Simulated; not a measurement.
# PrSe, PBE: a self-consistent calculation at fixed positions

Program: an electronic-structure code (development build), plane waves with its own PAW datasets. The system is an isolated atom, molecule or cluster in a periodic box.

## Input

Lengths are in Å, energies in eV and positions fractional. Keys for the starting density, mixing and convergence are left out.

```yaml
crystal:
  lattice:
    - [10.984948, 0.0, 0.0]
    - [0.0, 11.976867, 0.0]
    - [0.0, 0.0, 11.954997]
  atoms:
    - { symbol: Pr, position: [0.8994, 0.586018, 0.940844] }
    - { symbol: Se, position: [0.678347, 0.818186, 0.749215] }
kpoints:
  mp_grid: { grid: [1, 1, 1], shift: [0.0, 0.0, 0.0] }
magnetization:
  spin_polarized: false
scf:
  occupations: { method: fermi_dirac }
  lower_state_search: "off"
hamiltonian:
  pseudopotentials: { kind: paw }
  xc: pbe
basis:
  ecutwfc: 420
```

## Result

- Free energy: -12397.5690 eV per cell, -6198.7845 eV per atom (its zero depends on the PAW datasets)
- Energy extrapolated to zero smearing: -12397.0531 eV per cell
- Valence electrons: 29
- k-points at the start of the run: 1
- Spin: not polarised

Electrons near each atom are the smooth valence density's integral over a sphere (radii in Å: Pr 1.40, Se 1.40). The spheres may overlap, only waves up to 11 Å⁻¹ are summed, and the values aren't ionic charges.

| Atom | Electrons |
|---|---|
| Pr 1 | 10.29 |
| Se 2 | 14.60 |

Long-wave Fourier components of the smooth valence density, as its integral over the cell times exp(-iG·r), in electrons:

| h k l | d, Å | Re | Im |
|---|---|---|---|
| 0 1 0 | 11.977 | -3.40 | 20.6 |
| 0 0 1 | 11.955 | 10.8 | 20.2 |
| 1 0 0 | 10.985 | 2.42 | 21.1 |
| 0 1 1 | 8.461 | -24.9 | 8.19 |
| 0 1 -1 | 8.461 | 7.34 | 2.24 |
| 1 1 0 | 8.095 | -26.2 | -1.34 |
| 1 -1 0 | 8.095 | 5.65 | 1.79 |
| 1 0 1 | 8.089 | -7.99 | 2.45 |
| 1 0 -1 | 8.089 | 24.3 | 9.42 |
| 1 1 1 | 6.703 | -8.81 | -19.4 |
| 1 1 -1 | 6.703 | -10.2 | 17.7 |
| 1 -1 1 | 6.703 | -11.7 | -0.69 |
| 1 -1 -1 | 6.703 | 4.24 | -16.9 |
| 0 2 0 | 5.988 | -4.93 | 2.25 |

This state isn't known to be the ground state.
